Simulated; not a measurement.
# ZrF6Cs2, r2SCANh: a self-consistent calculation at fixed positions

Program: an electronic-structure code (development build), plane waves with its own PAW datasets. The cell is strained, with displaced atoms. It was generated, and needn't be a real material.

## Input

Lengths are in Å, energies in eV and positions fractional. Keys for the starting density, mixing and convergence are left out.

```yaml
crystal:
  lattice:
    - [3.3246, 5.688285, 0.139392]
    - [-3.235809, 5.637021, 0.053471]
    - [0.067155, 0.08703, 4.937199]
  atoms:
    - { symbol: Zr, position: [0.973909, 0.020017, 0.00434] }
    - { symbol: F, position: [0.17075, 0.670828, 0.209365] }
    - { symbol: F, position: [0.134323, 0.207691, 0.19052] }
    - { symbol: F, position: [0.682884, 0.175835, 0.231083] }
    - { symbol: F, position: [0.848138, 0.318394, 0.818986] }
    - { symbol: F, position: [0.325105, 0.852518, 0.801652] }
    - { symbol: F, position: [0.860422, 0.820506, 0.771647] }
    - { symbol: Cs, position: [0.32184, 0.341577, 0.702261] }
    - { symbol: Cs, position: [0.705731, 0.652553, 0.280606] }
kpoints:
  mp_grid: { grid: [2, 2, 3], shift: [0, 0, 0] }
magnetization:
  spin_polarized: false
scf:
  occupations: { method: fermi_dirac }
hamiltonian:
  pseudopotentials: { kind: paw }
  xc: r2scanh
basis:
  ecutwfc: 500
```

## Result

The hybrid ran on the mesh above. Its free energy and density were then corrected to a 3×3×4 mesh, by adding the change that an r2SCAN run showed between the two meshes.

- Free energy: -20438.7891 eV per cell, -2270.9766 eV per atom (its zero depends on the PAW datasets)
- Valence electrons: 72
- k-points at the start of the run: 8
- Spin: not polarised

Electrons near each atom are the smooth valence density's integral over a sphere (radii in Å: Zr 1.40, F 0.96, Cs 1.40). The spheres may overlap, only waves up to 11 Å⁻¹ are summed, and the values aren't ionic charges.

| Atom | Electrons |
|---|---|
| Zr 1 | 10.07 |
| F 2 | 6.71 |
| F 3 | 6.73 |
| F 4 | 6.76 |
| F 5 | 6.79 |
| F 6 | 6.71 |
| F 7 | 6.72 |
| Cs 8 | 6.69 |
| Cs 9 | 6.70 |

Long-wave Fourier components of the smooth valence density, as its integral over the cell times exp(-iG·r), in electrons:

| h k l | d, Å | Re | Im |
|---|---|---|---|
| 1 0 0 | 5.712 | 14.4 | 1.55 |
| 1 1 0 | 5.660 | 9.39 | 0.27 |
| 0 1 0 | 5.638 | 7.52 | -2.38 |
| 0 0 1 | 4.934 | 16.2 | -0.70 |
| 1 0 1 | 3.810 | 10.9 | -0.47 |
| 1 1 1 | 3.784 | 12.7 | -4.24 |
| 0 1 -1 | 3.723 | 12.6 | -4.38 |
| 0 1 1 | 3.703 | 4.75 | 0.47 |
| 1 0 -1 | 3.662 | 10.9 | 0.66 |
| 1 1 -1 | 3.657 | 7.21 | -2.58 |
| 2 1 0 | 3.292 | 1.74 | 1.45 |
| 1 -1 0 | 3.279 | 0.63 | 2.56 |
| 1 2 0 | 3.249 | 1.58 | -1.50 |
| 2 0 0 | 2.856 | -11.9 | 3.31 |

This state isn't known to be the ground state.
